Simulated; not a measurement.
# CaPb3, r2SCAN: a self-consistent calculation at fixed positions

Program: an electronic-structure code (development build), plane waves with its own PAW datasets. The cell is a known structure type with other elements put in, at an estimated volume. It was generated, and needn't be a real material.

## Input

Lengths are in Å, energies in eV and positions fractional. Keys for the starting density, mixing and convergence are left out.

```yaml
crystal:
  lattice:
    - [4.936731, 0.0, 0.0]
    - [0.0, 4.936731, 0.0]
    - [0.0, 0.0, 4.936731]
  atoms:
    - { symbol: Ca, position: [0.0, 0.0, 0.0] }
    - { symbol: Pb, position: [0.0, 0.5, 0.5] }
    - { symbol: Pb, position: [0.5, 0.0, 0.5] }
    - { symbol: Pb, position: [0.5, 0.5, 0.0] }
kpoints:
  mp_grid: { grid: [4, 4, 4], shift: [0.5, 0.5, 0.5] }
magnetization:
  spin_polarized: false
scf:
  occupations: { method: methfessel_paxton, width: 0.2725 }
  lower_state_search: "off"
hamiltonian:
  pseudopotentials: { kind: paw }
  xc: r2scan
basis:
  ecutwfc: 500
```

## Result

- Free energy: -37585.9104 eV per cell, -9396.4776 eV per atom (its zero depends on the PAW datasets)
- Energy extrapolated to zero smearing: -37585.9057 eV per cell
- Valence electrons: 52
- k-points at the start of the run: 4
- Spin: not polarised

Electrons near each atom are the smooth valence density's integral over a sphere (radii in Å: Ca 1.40, Pb 1.40). The spheres may overlap, only waves up to 11 Å⁻¹ are summed, and the values aren't ionic charges.

| Atom | Electrons |
|---|---|
| Ca 1 | 8.36 |
| Pb 2 | 12.01 |
| Pb 3 | 12.01 |
| Pb 4 | 12.01 |

Long-wave Fourier components of the smooth valence density, as its integral over the cell times exp(-iG·r), in electrons:

| h k l | d, Å | Re | Im |
|---|---|---|---|
| 0 0 1 | 4.937 | -3.20 | 0.00 |
| 0 1 0 | 4.937 | -3.20 | 0.00 |
| 1 0 0 | 4.937 | -3.20 | 0.00 |
| 0 1 1 | 3.491 | -2.47 | 0.00 |
| 0 1 -1 | 3.491 | -2.47 | 0.00 |
| 1 0 1 | 3.491 | -2.47 | 0.00 |
| 1 0 -1 | 3.491 | -2.47 | 0.00 |
| 1 1 0 | 3.491 | -2.47 | 0.00 |
| 1 -1 0 | 3.491 | -2.47 | 0.00 |
| 1 1 1 | 2.850 | 26.5 | 0.00 |
| 1 1 -1 | 2.850 | 26.5 | 0.00 |
| 1 -1 1 | 2.850 | 26.5 | 0.00 |
| 1 -1 -1 | 2.850 | 26.5 | 0.00 |
| 0 0 2 | 2.468 | 22.3 | 0.00 |

This state isn't known to be the ground state.
